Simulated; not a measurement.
# Al2LuGe2, r2SCAN: a self-consistent calculation at fixed positions

Program: an electronic-structure code (development build), plane waves with its own PAW datasets. The cell is disordered. It was generated, and needn't be a real material.

## Input

Lengths are in Å, energies in eV and positions fractional. Keys for the starting density, mixing and convergence are left out.

```yaml
crystal:
  lattice:
    - [4.427615, 0.397165, -0.086996]
    - [-0.046208, 4.675435, -1.156067]
    - [0.141163, 0.091614, 4.991356]
  atoms:
    - { symbol: Al, position: [0.08615, 0.473192, 0.173861] }
    - { symbol: Al, position: [0.941993, 0.001812, 0.417169] }
    - { symbol: Lu, position: [0.546884, 0.547764, 0.614772] }
    - { symbol: Ge, position: [0.444527, 0.009708, 0.165484] }
    - { symbol: Ge, position: [0.951044, 0.976797, 0.909649] }
kpoints:
  mp_grid: { grid: [4, 4, 4], shift: [0.5, 0.5, 0.5] }
magnetization:
  spin_polarized: false
scf:
  occupations: { method: fermi_dirac }
  lower_state_search: "off"
hamiltonian:
  pseudopotentials: { kind: paw }
  xc: r2scan
basis:
  ecutwfc: 500
```

## Result

- Free energy: -24429.9174 eV per cell, -4885.9835 eV per atom (its zero depends on the PAW datasets)
- Energy extrapolated to zero smearing: -24429.8772 eV per cell
- Valence electrons: 59
- k-points at the start of the run: 32
- Spin: not polarised

Electrons near each atom are the smooth valence density's integral over a sphere (radii in Å: Al 1.40, Lu 1.40, Ge 1.40). The spheres may overlap, only waves up to 11 Å⁻¹ are summed, and the values aren't ionic charges.

| Atom | Electrons |
|---|---|
| Al 1 | 2.13 |
| Al 2 | 2.37 |
| Lu 3 | 22.77 |
| Ge 4 | 13.15 |
| Ge 5 | 13.22 |

Long-wave Fourier components of the smooth valence density, as its integral over the cell times exp(-iG·r), in electrons:

| h k l | d, Å | Re | Im |
|---|---|---|---|
| 0 0 1 | 4.867 | -0.45 | 7.71 |
| 0 1 0 | 4.678 | 3.53 | 6.88 |
| 1 0 0 | 4.429 | -16.8 | 5.30 |
| 0 1 -1 | 3.828 | 32.6 | 12.0 |
| 1 1 0 | 3.365 | 14.4 | -8.08 |
| 1 0 1 | 3.325 | 7.65 | -2.25 |
| 1 0 -1 | 3.229 | 24.0 | -4.80 |
| 1 -1 0 | 3.086 | 18.1 | -1.66 |
| 0 1 1 | 3.049 | 20.1 | -16.8 |
| 1 1 -1 | 2.967 | -10.5 | -12.8 |
| 1 -1 1 | 2.830 | -13.2 | 22.6 |
| 1 1 1 | 2.604 | -5.85 | 28.7 |
| 0 0 2 | 2.433 | 1.31 | -14.4 |
| 1 -1 -1 | 2.428 | -4.38 | -21.5 |

This state isn't known to be the ground state.
